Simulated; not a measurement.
# DyPd3B, r2SCAN: a self-consistent calculation at fixed positions

Program: an electronic-structure code (development build), plane waves with its own PAW datasets. The cell matches entry 1511090 of the Crystallography Open Database, at 0.984 times its volume per atom.

## Input

Lengths are in Å, energies in eV and positions fractional. Keys for the starting density, mixing and convergence are left out.

```yaml
crystal:
  lattice:
    - [4.109973, 0.0, 0.0]
    - [0.0, 4.109973, 0.0]
    - [0.0, 0.0, 4.109973]
  atoms:
    - { symbol: Dy, position: [0.0, 0.0, 0.0] }
    - { symbol: Pd, position: [0.0, 0.5, 0.5] }
    - { symbol: Pd, position: [0.5, 0.0, 0.5] }
    - { symbol: Pd, position: [0.5, 0.5, 0.0] }
    - { symbol: B, position: [0.5, 0.5, 0.5] }
kpoints:
  mp_grid: { grid: [5, 5, 5], shift: [0.5, 0.5, 0.5] }
magnetization:
  spin_polarized: false
scf:
  occupations: { method: fermi_dirac }
  lower_state_search: standard
hamiltonian:
  pseudopotentials: { kind: paw }
  xc: r2scan
basis:
  ecutwfc: 500
```

## Result

- Free energy: -31729.6088 eV per cell, -6345.9218 eV per atom (its zero depends on the PAW datasets)
- Energy extrapolated to zero smearing: -31729.4184 eV per cell
- Valence electrons: 77
- k-points at the start of the run: 63 (the crystal's symmetry wasn't imposed)
- Spin: not polarised

Electrons near each atom are the smooth valence density's integral over a sphere (radii in Å: Dy 1.40, Pd 1.40, B 1.15). The spheres may overlap, only waves up to 11 Å⁻¹ are summed, and the values aren't ionic charges.

| Atom | Electrons |
|---|---|
| Dy 1 | 18.02 |
| Pd 2 | 17.77 |
| Pd 3 | 17.77 |
| Pd 4 | 17.77 |
| B 5 | 3.53 |

Long-wave Fourier components of the smooth valence density, as its integral over the cell times exp(-iG·r), in electrons:

| h k l | d, Å | Re | Im |
|---|---|---|---|
| 0 0 1 | 4.110 | -0.91 | 0.00 |
| 0 1 0 | 4.110 | -0.91 | 0.00 |
| 1 0 0 | 4.110 | -0.91 | 0.00 |
| 0 1 1 | 2.906 | 2.25 | 0.00 |
| 0 1 -1 | 2.906 | 2.25 | 0.00 |
| 1 0 1 | 2.906 | 2.25 | 0.00 |
| 1 0 -1 | 2.906 | 2.25 | 0.00 |
| 1 1 0 | 2.906 | 2.25 | 0.00 |
| 1 -1 0 | 2.906 | 2.25 | 0.00 |
| 1 1 1 | 2.373 | 37.4 | 0.00 |
| 1 1 -1 | 2.373 | 37.4 | 0.00 |
| 1 -1 1 | 2.373 | 37.4 | 0.00 |
| 1 -1 -1 | 2.373 | 37.4 | 0.00 |
| 0 0 2 | 2.055 | 32.5 | 0.00 |

This state isn't known to be the ground state.
